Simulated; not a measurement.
# O8CoW2Sc2, a composed functional: a self-consistent calculation at fixed positions

Program: an electronic-structure code (development build), plane waves with its own PAW datasets. The cell is a known structure type with other elements put in, then strained and with its atoms displaced. It was generated, and needn't be a real material.

## Input

Lengths are in Å, energies in eV and positions fractional. Keys for the starting density, mixing and convergence are left out.

```yaml
crystal:
  lattice:
    - [5.184281, -0.028425, 0.039111]
    - [2.524826, 5.227292, -0.020101]
    - [-0.127442, 2.248128, 5.694716]
  atoms:
    - { symbol: O, position: [0.041304, 0.238134, 0.920718] }
    - { symbol: O, position: [0.975515, 0.746259, 0.075046] }
    - { symbol: Co, position: [0.504995, 0.991547, 0.008095] }
    - { symbol: W, position: [0.757506, 0.52157, 0.669072] }
    - { symbol: W, position: [0.256183, 0.463767, 0.331788] }
    - { symbol: O, position: [0.554652, 0.27275, 0.677913] }
    - { symbol: O, position: [0.43584, 0.728617, 0.331921] }
    - { symbol: O, position: [0.957605, 0.729866, 0.540231] }
    - { symbol: O, position: [0.049529, 0.256578, 0.471102] }
    - { symbol: O, position: [0.477697, 0.765826, 0.799053] }
    - { symbol: O, position: [0.521402, 0.257738, 0.193187] }
    - { symbol: Sc, position: [0.994069, 0.069253, 0.266642] }
    - { symbol: Sc, position: [0.023291, 0.928099, 0.7428] }
kpoints:
  mp_grid: { grid: [4, 4, 3], shift: [0.0, 0.5, 0.5] }
magnetization:
  spin_polarized: false
scf:
  occupations: { method: fermi_dirac }
  lower_state_search: "off"
hamiltonian:
  pseudopotentials: { kind: paw }
  xc: { exchange: { rpw86: 0.29, slater: 0.71 }, correlation: lyp }
basis:
  ecutwfc: 420
```

## Result

- Free energy: -34010.6824 eV per cell, -2616.2063 eV per atom (its zero depends on the PAW datasets)
- Energy extrapolated to zero smearing: -34010.5439 eV per cell
- Valence electrons: 115
- k-points at the start of the run: 24
- Spin: not polarised

Electrons near each atom are the smooth valence density's integral over a sphere (radii in Å: O 0.95, Co 1.39, W 1.40, Sc 1.40). The spheres may overlap, only waves up to 11 Å⁻¹ are summed, and the values aren't ionic charges.

| Atom | Electrons |
|---|---|
| O 1 | 5.75 |
| O 2 | 5.74 |
| Co 3 | 16.38 |
| W 4 | 12.99 |
| W 5 | 13.12 |
| O 6 | 5.61 |
| O 7 | 5.63 |
| O 8 | 5.77 |
| O 9 | 5.79 |
| O 10 | 5.66 |
| O 11 | 5.71 |
| Sc 12 | 10.02 |
| Sc 13 | 10.06 |

Long-wave Fourier components of the smooth valence density, as its integral over the cell times exp(-iG·r), in electrons:

| h k l | d, Å | Re | Im |
|---|---|---|---|
| 0 0 1 | 5.712 | 0.51 | 0.09 |
| 0 1 0 | 4.889 | 7.84 | -0.04 |
| 0 1 1 | 4.628 | 16.9 | 0.96 |
| 1 0 0 | 4.606 | 1.89 | -1.56 |
| 1 1 0 | 4.554 | -2.28 | -1.09 |
| 1 0 -1 | 3.946 | 1.36 | -0.91 |
| 1 1 1 | 3.874 | 1.23 | 0.49 |
| 1 1 -1 | 3.313 | -25.5 | 0.40 |
| 1 0 1 | 3.309 | -27.9 | 1.81 |
| 0 1 -1 | 3.190 | 27.1 | 1.01 |
| 0 1 2 | 2.977 | 9.98 | 1.35 |
| 1 -1 -1 | 2.874 | -29.0 | 1.20 |
| 0 0 2 | 2.856 | -5.89 | -0.95 |
| 1 2 1 | 2.822 | -30.8 | -0.79 |

This state isn't known to be the ground state.
